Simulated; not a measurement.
# O6Ti2Fe2, r2SCAN: a self-consistent calculation at fixed positions

Program: an electronic-structure code (development build), plane waves with its own PAW datasets. The cell is a known structure type with other elements put in, then strained and with its atoms displaced. It was generated, and needn't be a real material.

## Input

Lengths are in Å, energies in eV and positions fractional. Keys for the starting density, mixing and convergence are left out.

```yaml
crystal:
  lattice:
    - [2.276195, -4.398915, -0.005527]
    - [0.021856, 2.804797, -4.095197]
    - [3.072037, 4.415494, -0.011752]
  atoms:
    - { symbol: O, position: [0.545902, 0.775302, 0.680247] }
    - { symbol: O, position: [0.221217, 0.094776, 0.666231] }
    - { symbol: O, position: [0.91, 0.469647, 0.660256] }
    - { symbol: O, position: [0.472636, 0.21314, 0.334686] }
    - { symbol: O, position: [0.78704, 0.936542, 0.323271] }
    - { symbol: O, position: [0.070346, 0.53301, 0.337098] }
    - { symbol: Ti, position: [0.141091, 0.859115, 0.435106] }
    - { symbol: Ti, position: [0.85276, 0.142464, 0.566924] }
    - { symbol: Fe, position: [0.346173, 0.648216, 0.060057] }
    - { symbol: Fe, position: [0.642879, 0.354105, 0.934297] }
kpoints:
  mp_grid: { grid: [5, 5, 4], shift: [0.0, 0.0, 0.0] }
magnetization:
  spin_polarized: false
scf:
  occupations: { method: methfessel_paxton, width: 0.0807 }
  lower_state_search: "off"
hamiltonian:
  pseudopotentials: { kind: paw }
  xc: r2scan
total_charge: -1
basis:
  ecutwfc: 500
```

## Result

- Free energy: -17377.1602 eV per cell, -1737.7160 eV per atom (its zero depends on the PAW datasets)
- Energy extrapolated to zero smearing: -17377.1594 eV per cell
- Valence electrons: 93
- k-points at the start of the run: 51
- Spin: not polarised

Electrons near each atom are the smooth valence density's integral over a sphere (radii in Å: O 0.95, Ti 1.40, Fe 1.40). The spheres may overlap, only waves up to 11 Å⁻¹ are summed, and the values aren't ionic charges.

| Atom | Electrons |
|---|---|
| O 1 | 5.92 |
| O 2 | 5.94 |
| O 3 | 5.93 |
| O 4 | 5.95 |
| O 5 | 5.95 |
| O 6 | 5.95 |
| Ti 7 | 13.83 |
| Ti 8 | 14.18 |
| Fe 9 | 15.41 |
| Fe 10 | 15.60 |

Long-wave Fourier components of the smooth valence density, as its integral over the cell times exp(-iG·r), in electrons:

| h k l | d, Å | Re | Im |
|---|---|---|---|
| 0 0 1 | 4.528 | -7.69 | 0.58 |
| 1 -1 -1 | 4.104 | -4.64 | -0.75 |
| 0 1 0 | 4.094 | -3.89 | -0.67 |
| 1 0 0 | 4.089 | -3.71 | 0.76 |
| 0 1 1 | 3.644 | -13.3 | 0.09 |
| 1 0 -1 | 3.634 | -13.7 | 0.25 |
| 1 -1 0 | 3.613 | -13.5 | -0.61 |
| 1 -1 -2 | 2.675 | -29.3 | -0.19 |
| 1 0 1 | 2.659 | -28.7 | -1.80 |
| 0 1 -1 | 2.658 | -27.7 | 1.86 |
| 1 1 0 | 2.482 | 21.1 | 0.77 |
| 1 -2 -1 | 2.482 | 20.7 | 0.21 |
| 2 -1 -1 | 2.476 | 21.6 | 2.13 |
| 0 1 2 | 2.303 | 1.57 | 0.04 |

This state isn't known to be the ground state.
